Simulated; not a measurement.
# Sr2Fe2O4, r2SCAN: a self-consistent calculation at fixed positions

Program: an electronic-structure code (development build), plane waves with its own PAW datasets. The cell is a slab in vacuum. It was generated, and needn't be a real material.

## Input

Lengths are in Å, energies in eV and positions fractional. Keys for the starting density, mixing and convergence are left out.

```yaml
crystal:
  lattice:
    - [5.292508, 0.0, 0.0]
    - [-0.011272, -3.993603, 0.0]
    - [0.0, 0.0, 21.11436]
  atoms:
    - { symbol: Sr, position: [0.657447, 0.491199, 0.4066378] }
    - { symbol: Sr, position: [0.998288, 0.51269, 0.53030037] }
    - { symbol: Fe, position: [0.092962, 0.970336, 0.40256963], spin: 4.0 }
    - { symbol: Fe, position: [0.533769, 0.037816, 0.53651579], spin: -4.0 }
    - { symbol: O, position: [0.807182, 0.974611, 0.46483422] }
    - { symbol: O, position: [0.306651, 0.99602, 0.59743038] }
    - { symbol: O, position: [0.147462, 0.533022, 0.41969318] }
    - { symbol: O, position: [0.575138, 0.53477, 0.52165619] }
kpoints:
  mp_grid: { grid: [4, 5, 1], shift: [0.0, 0.5, 0.0] }
magnetization:
  spin_polarized: true
scf:
  occupations: { method: fermi_dirac, width: 0.0165 }
hamiltonian:
  pseudopotentials: { kind: paw }
  xc: r2scan
efield:
  axis: 3
  dipole_correction: true
  amplitude: 0.083
basis:
  ecutwfc: 500
```

## Result

- Free energy: -18358.3842 eV per cell, -2294.7980 eV per atom (its zero depends on the PAW datasets)
- Energy extrapolated to zero smearing: -18358.3842 eV per cell
- Valence electrons: 76
- k-points at the start of the run: 11
- Spin: collinear
- Total spin moment of the cell: about 0.0 μB

Electrons near each atom are the smooth valence density's integral over a sphere (radii in Å: Sr 1.40, Fe 1.40, O 0.95). The spheres may overlap, only waves up to 11 Å⁻¹ are summed, and the values aren't ionic charges. The spin moments are the program's own, from other spheres that don't overlap.

| Atom | Electrons | Spin moment, μB |
|---|---|---|
| Sr 1 | 8.12 | -0.02 |
| Sr 2 | 8.14 | 0.00 |
| Fe 3 | 15.68 | 2.84 |
| Fe 4 | 15.93 | -2.49 |
| O 5 | 5.72 | 0.08 |
| O 6 | 5.54 | -0.24 |
| O 7 | 5.69 | 0.10 |
| O 8 | 5.70 | -0.02 |

Long-wave Fourier components of the smooth valence density, as its integral over the cell times exp(-iG·r), in electrons:

| h k l | d, Å | Re | Im |
|---|---|---|---|
| 0 0 1 | 21.114 | -68.0 | -8.96 |
| 0 0 2 | 10.557 | 47.3 | 13.1 |
| 0 0 3 | 7.038 | -21.6 | -10.2 |
| 1 0 0 | 5.293 | -0.29 | -0.69 |
| 0 0 4 | 5.279 | -0.49 | 1.13 |
| 1 0 1 | 5.134 | 1.54 | -11.2 |
| 1 0 -1 | 5.134 | 1.71 | 9.18 |
| 1 0 2 | 4.731 | -4.66 | 22.7 |
| 1 0 -2 | 4.731 | -5.36 | -12.0 |
| 1 0 3 | 4.230 | 8.15 | -30.2 |
| 1 0 -3 | 4.230 | 9.71 | 9.41 |
| 0 0 5 | 4.223 | 13.3 | 10.6 |
| 0 1 0 | 3.994 | 13.1 | 2.74 |
| 0 1 1 | 3.924 | -8.92 | -0.88 |

This state isn't known to be the ground state.
